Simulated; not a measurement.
# Al2S4Tl2, PBE: a self-consistent calculation at fixed positions

Program: an electronic-structure code (development build), plane waves with its own PAW datasets. The cell is a slab in vacuum. It was generated, and needn't be a real material.

## Input

Lengths are in Å, energies in eV and positions fractional. Keys for the starting density, mixing and convergence are left out.

```yaml
crystal:
  lattice:
    - [7.591538, 0.0, 0.0]
    - [-0.947393, -3.662886, 0.0]
    - [0.0, 0.0, 21.15906483]
  atoms:
    - { symbol: Al, position: [0.972998, 0.170044, 0.40222124] }
    - { symbol: Al, position: [0.902962, 0.667594, 0.55845894] }
    - { symbol: S, position: [0.762675, 0.586463, 0.44460621] }
    - { symbol: S, position: [0.699225, 0.083141, 0.5974501] }
    - { symbol: S, position: [0.183251, 0.805045, 0.36104376] }
    - { symbol: S, position: [0.104637, 0.273572, 0.51702186] }
    - { symbol: Tl, position: [0.459542, 0.951343, 0.48234463] }
    - { symbol: Tl, position: [0.353003, 0.391348, 0.63895625] }
kpoints:
  mp_grid: { grid: [3, 5, 1], shift: [0.0, 0.5, 0.0] }
magnetization:
  spin_polarized: false
scf:
  occupations: { method: fermi_dirac }
hamiltonian:
  pseudopotentials: { kind: paw }
  xc: pbe
basis:
  ecutwfc: 420
efield:
  axis: 3
  dipole_correction: true
```

## Result

- Free energy: -27574.8805 eV per cell, -3446.8601 eV per atom (its zero depends on the PAW datasets)
- Energy extrapolated to zero smearing: -27574.8482 eV per cell
- Valence electrons: 56
- k-points at the start of the run: 8
- Spin: not polarised

Electrons near each atom are the smooth valence density's integral over a sphere (radii in Å: Al 1.40, S 1.32, Tl 1.40). The spheres may overlap, only waves up to 11 Å⁻¹ are summed, and the values aren't ionic charges.

| Atom | Electrons |
|---|---|
| Al 1 | 1.73 |
| Al 2 | 1.80 |
| S 3 | 5.25 |
| S 4 | 5.21 |
| S 5 | 5.10 |
| S 6 | 5.24 |
| Tl 7 | 11.17 |
| Tl 8 | 11.11 |

Long-wave Fourier components of the smooth valence density, as the integral over the cell of the density times exp(-iG·r), in electrons:

| h k l | d, Å | Re | Im |
|---|---|---|---|
| 0 0 1 | 21.159 | -46.0 | 5.16 |
| 0 0 2 | 10.579 | 23.3 | -5.95 |
| 1 0 0 | 7.350 | -8.94 | -8.12 |
| 0 0 3 | 7.053 | -3.01 | 1.41 |
| 1 0 1 | 6.943 | 9.14 | -2.36 |
| 1 0 -1 | 6.943 | 5.69 | 11.3 |
| 1 0 2 | 6.036 | -6.21 | 10.7 |
| 1 0 -2 | 6.036 | -1.87 | -4.72 |
| 0 0 4 | 5.290 | -4.25 | 5.47 |
| 1 0 3 | 5.089 | 2.53 | -8.70 |
| 1 0 -3 | 5.089 | 0.20 | -5.33 |
| 1 0 4 | 4.293 | -1.03 | -2.99 |
| 1 0 -4 | 4.293 | -1.37 | 10.4 |
| 0 0 5 | 4.232 | -0.72 | -10.3 |

This state isn't known to be the ground state.
